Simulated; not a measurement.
# Pd2I4O2NaCrSe2, PBE: a self-consistent calculation at fixed positions

Program: an electronic-structure code (development build), plane waves with its own PAW datasets. The cell is a stack of two films. It was generated, and needn't be a real material.

## Input

Lengths are in Å, energies in eV and positions fractional. Keys for the starting density, mixing and convergence are left out.

```yaml
crystal:
  lattice:
    - [3.771991, -0.000876, 0.005394]
    - [0.001782, -7.756636, 0.024552]
    - [0.014919, -0.033331, 10.473538]
  atoms:
    - { symbol: Pd, position: [0.68223, 0.643694, 0.336764], spin: 1.0 }
    - { symbol: Pd, position: [0.682152, 0.219327, 0.334955], spin: 1.0 }
    - { symbol: I, position: [0.677248, 0.937542, 0.522626] }
    - { symbol: I, position: [0.677618, 0.931879, 0.165563] }
    - { symbol: I, position: [0.687578, 0.440092, 0.545751] }
    - { symbol: I, position: [0.664794, 0.439141, 0.131261] }
    - { symbol: O, position: [0.18356, 0.642952, 0.329276] }
    - { symbol: O, position: [0.185052, 0.219084, 0.345698] }
    - { symbol: Na, position: [0.246454, 0.830339, 0.86669] }
    - { symbol: Cr, position: [0.275929, 0.334408, 0.866536], spin: 3.0 }
    - { symbol: Se, position: [0.753036, 0.539725, 0.888958] }
    - { symbol: Se, position: [0.754505, 0.114785, 0.84354] }
kpoints:
  mp_grid: { grid: [5, 3, 2], shift: [0.5, 0.0, 0.0] }
magnetization:
  spin_polarized: true
scf:
  occupations: { method: gaussian, width: 0.0648 }
hamiltonian:
  pseudopotentials: { kind: paw }
  xc: pbe
basis:
  ecutwfc: 420
```

## Result

- Free energy: -60930.4387 eV per cell, -5077.5366 eV per atom (its zero depends on the PAW datasets)
- Energy extrapolated to zero smearing: -60930.4295 eV per cell
- Valence electrons: 171
- k-points at the start of the run: 16
- Spin: collinear
- Total spin moment of the cell: about 2.8 μB

Electrons near each atom are the smooth valence density's integral over a sphere (radii in Å: Pd 1.40, I 1.40, O 0.95, Na 1.40, Cr 1.40, Se 1.40). The spheres may overlap, only waves up to 11 Å⁻¹ are summed, and the values aren't ionic charges. The spin moments are the program's own, from other spheres that don't overlap.

| Atom | Electrons | Spin moment, μB |
|---|---|---|
| Pd 1 | 17.64 | -0.04 |
| Pd 2 | 17.61 | -0.03 |
| I 3 | 14.99 | -0.13 |
| I 4 | 15.04 | -0.02 |
| I 5 | 15.03 | -0.03 |
| I 6 | 15.09 | -0.01 |
| O 7 | 5.63 | -0.05 |
| O 8 | 5.62 | -0.05 |
| Na 9 | 8.21 | -0.01 |
| Cr 10 | 13.10 | 3.10 |
| Se 11 | 15.12 | -0.08 |
| Se 12 | 14.97 | -0.20 |

Long-wave Fourier components of the smooth valence density, as its integral over the cell times exp(-iG·r), in electrons:

| h k l | d, Å | Re | Im |
|---|---|---|---|
| 0 0 1 | 10.473 | -1.16 | -19.4 |
| 0 1 0 | 7.756 | -15.6 | -13.6 |
| 0 1 1 | 6.252 | 2.51 | -0.80 |
| 0 1 -1 | 6.214 | -11.4 | -6.31 |
| 0 0 2 | 5.237 | -7.06 | 45.0 |
| 0 1 2 | 4.353 | 5.33 | -3.91 |
| 0 1 -2 | 4.327 | -15.3 | 11.9 |
| 0 2 0 | 3.878 | 16.3 | 6.54 |
| 1 0 0 | 3.772 | -29.1 | 64.8 |
| 0 2 1 | 3.644 | -0.95 | 15.6 |
| 0 2 -1 | 3.629 | 15.3 | -4.63 |
| 1 0 1 | 3.552 | 24.7 | 0.29 |
| 1 0 -1 | 3.546 | -13.8 | -23.2 |
| 0 0 3 | 3.491 | -34.8 | 27.0 |

This state isn't known to be the ground state.
